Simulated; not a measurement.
# F6AgSb, r2SCAN: a self-consistent calculation at fixed positions

Program: an electronic-structure code (development build), plane waves with its own PAW datasets. The cell is a known structure type with other elements put in, at an estimated volume. It was generated, and needn't be a real material.

## Input

Lengths are in Å, energies in eV and positions fractional. Keys for the starting density, mixing and convergence are left out.

```yaml
crystal:
  lattice:
    - [5.301562, 0.0, 0.0]
    - [-2.576464, 4.690436, 0.0]
    - [0.0701, -2.797226, 5.009039]
  atoms:
    - { symbol: F, position: [0.2508, 0.8537, 0.7367] }
    - { symbol: F, position: [0.7492, 0.1463, 0.2633] }
    - { symbol: F, position: [0.5758, 0.4399, 0.7232] }
    - { symbol: F, position: [0.4242, 0.5601, 0.2768] }
    - { symbol: F, position: [0.8644, 0.1243, 0.7376] }
    - { symbol: F, position: [0.1356, 0.8757, 0.2624] }
    - { symbol: Ag, position: [0.0, 0.0, 0.0] }
    - { symbol: Sb, position: [0.5, 0.0, 0.5] }
kpoints:
  mp_grid: { grid: [4, 5, 4], shift: [0.5, 0.0, 0.5] }
magnetization:
  spin_polarized: false
scf:
  occupations: { method: cold, width: 0.2765 }
  lower_state_search: "off"
hamiltonian:
  pseudopotentials: { kind: paw }
  xc: r2scan
basis:
  ecutwfc: 500
```

## Result

- Free energy: -18960.8885 eV per cell, -2370.1111 eV per atom (its zero depends on the PAW datasets)
- Energy extrapolated to zero smearing: -18960.8885 eV per cell
- Valence electrons: 76
- k-points at the start of the run: 40
- Spin: not polarised

Electrons near each atom are the smooth valence density's integral over a sphere (radii in Å: F 0.96, Ag 1.40, Sb 1.40). The spheres may overlap, only waves up to 11 Å⁻¹ are summed, and the values aren't ionic charges.

| Atom | Electrons |
|---|---|
| F 1 | 6.73 |
| F 2 | 6.73 |
| F 3 | 6.72 |
| F 4 | 6.72 |
| F 5 | 6.73 |
| F 6 | 6.73 |
| Ag 7 | 18.03 |
| Sb 8 | 13.44 |

Long-wave Fourier components of the smooth valence density, as the integral over the cell of the density times exp(-iG·r), in electrons:

| h k l | d, Å | Re | Im |
|---|---|---|---|
| 0 0 1 | 5.009 | 0.28 | 0.00 |
| 1 0 0 | 4.501 | 1.55 | 0.00 |
| 1 -1 0 | 4.399 | 1.98 | 0.00 |
| 0 1 -1 | 4.388 | 1.71 | 0.00 |
| 0 1 0 | 4.095 | 30.1 | 0.00 |
| 1 -1 1 | 3.892 | 28.6 | 0.00 |
| 1 0 -1 | 3.858 | 28.4 | 0.00 |
| 1 0 1 | 2.998 | 20.1 | 0.00 |
| 1 -1 -1 | 2.923 | 16.7 | 0.00 |
| 0 1 -2 | 2.840 | 17.0 | 0.00 |
| 1 1 -1 | 2.706 | 10.0 | 0.00 |
| 1 -2 1 | 2.672 | 2.53 | 0.00 |
| 2 -1 0 | 2.650 | 2.89 | 0.00 |
| 0 1 1 | 2.608 | 6.93 | 0.00 |

This state isn't known to be the ground state.
